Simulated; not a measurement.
# Cu2Bi4S8K2, PBE: a self-consistent calculation at fixed positions

Program: an electronic-structure code (development build), plane waves with its own PAW datasets. The cell is a slab in vacuum. It was generated, and needn't be a real material.

## Input

Lengths are in Å, energies in eV and positions fractional. Keys for the starting density, mixing and convergence are left out.

```yaml
crystal:
  lattice:
    - [4.073474, 0.0, 0.0]
    - [-2.267255, -15.922664, 0.0]
    - [0.0, 0.0, 21.85016127]
  atoms:
    - { symbol: Cu, position: [0.311293, 0.470589, 0.4222981], spin: -1.0 }
    - { symbol: Cu, position: [0.011814, 0.955655, 0.45555666], spin: 1.0 }
    - { symbol: Bi, position: [0.415139, 0.802231, 0.38901315] }
    - { symbol: Bi, position: [0.64785, 0.293381, 0.39097664] }
    - { symbol: S, position: [0.639583, 0.192223, 0.61098685] }
    - { symbol: S, position: [0.908023, 0.78378, 0.47141442] }
    - { symbol: S, position: [0.321772, 0.606106, 0.39694203] }
    - { symbol: S, position: [0.055155, 0.99492, 0.56289611] }
    - { symbol: Bi, position: [0.82154, 0.620108, 0.48493164] }
    - { symbol: Bi, position: [0.561409, 0.10174, 0.51592627] }
    - { symbol: S, position: [0.346224, 0.622278, 0.58108844] }
    - { symbol: S, position: [0.118308, 0.196937, 0.45412511] }
    - { symbol: K, position: [0.465479, 0.836308, 0.5866853] }
    - { symbol: K, position: [0.201002, 0.350481, 0.57697591] }
    - { symbol: S, position: [0.50061, 0.968834, 0.40493304] }
    - { symbol: S, position: [0.739258, 0.423363, 0.46591374] }
kpoints:
  mp_grid: { grid: [5, 2, 1], shift: [0.0, 0.5, 0.0] }
magnetization:
  spin_polarized: true
scf:
  occupations: { method: fermi_dirac, width: 0.0169 }
hamiltonian:
  pseudopotentials: { kind: paw }
  xc: pbe
efield:
  axis: 3
  dipole_correction: true
basis:
  ecutwfc: 420
```

## Result

- Free energy: -73132.4497 eV per cell, -4570.7781 eV per atom (its zero depends on the PAW datasets)
- Energy extrapolated to zero smearing: -73132.4453 eV per cell
- Valence electrons: 164
- k-points at the start of the run: 5
- Spin: collinear
- Total spin moment of the cell: about -0.6 μB

Electrons near each atom are the smooth valence density's integral over a sphere (radii in Å: Cu 1.40, Bi 1.40, S 1.32, K 1.40). The spheres may overlap, only waves up to 11 Å⁻¹ are summed, and the values aren't ionic charges. The spin moments are the program's own, from other spheres that don't overlap.

| Atom | Electrons | Spin moment, μB |
|---|---|---|
| Cu 1 | 18.55 | -0.02 |
| Cu 2 | 18.50 | 0.00 |
| Bi 3 | 12.64 | 0.00 |
| Bi 4 | 12.63 | -0.04 |
| S 5 | 5.14 | -0.12 |
| S 6 | 5.28 | 0.00 |
| S 7 | 5.29 | -0.02 |
| S 8 | 5.22 | -0.02 |
| Bi 9 | 12.64 | 0.00 |
| Bi 10 | 12.68 | -0.01 |
| S 11 | 5.08 | -0.03 |
| S 12 | 5.16 | -0.05 |
| K 13 | 7.80 | 0.00 |
| K 14 | 7.80 | 0.00 |
| S 15 | 5.28 | 0.00 |
| S 16 | 5.32 | -0.01 |

Long-wave Fourier components of the smooth valence density, as its integral over the cell times exp(-iG·r), in electrons:

| h k l | d, Å | Re | Im |
|---|---|---|---|
| 0 0 1 | 21.850 | -144 | -26.0 |
| 0 1 0 | 15.923 | 3.63 | 4.15 |
| 0 1 1 | 12.868 | -0.10 | 2.61 |
| 0 1 -1 | 12.868 | -8.49 | -10.7 |
| 0 0 2 | 10.925 | 94.6 | 41.9 |
| 0 1 2 | 9.008 | -0.19 | -7.28 |
| 0 1 -2 | 9.008 | 12.5 | 14.6 |
| 0 2 0 | 7.961 | 10.8 | 10.6 |
| 0 2 1 | 7.480 | -2.14 | -10.5 |
| 0 2 -1 | 7.480 | -25.0 | -2.99 |
| 0 0 3 | 7.283 | -35.5 | -43.4 |
| 0 1 3 | 6.623 | -2.77 | 8.46 |
| 0 1 -3 | 6.623 | -14.8 | -14.7 |
| 0 2 2 | 6.434 | 1.47 | 5.72 |

This state isn't known to be the ground state.
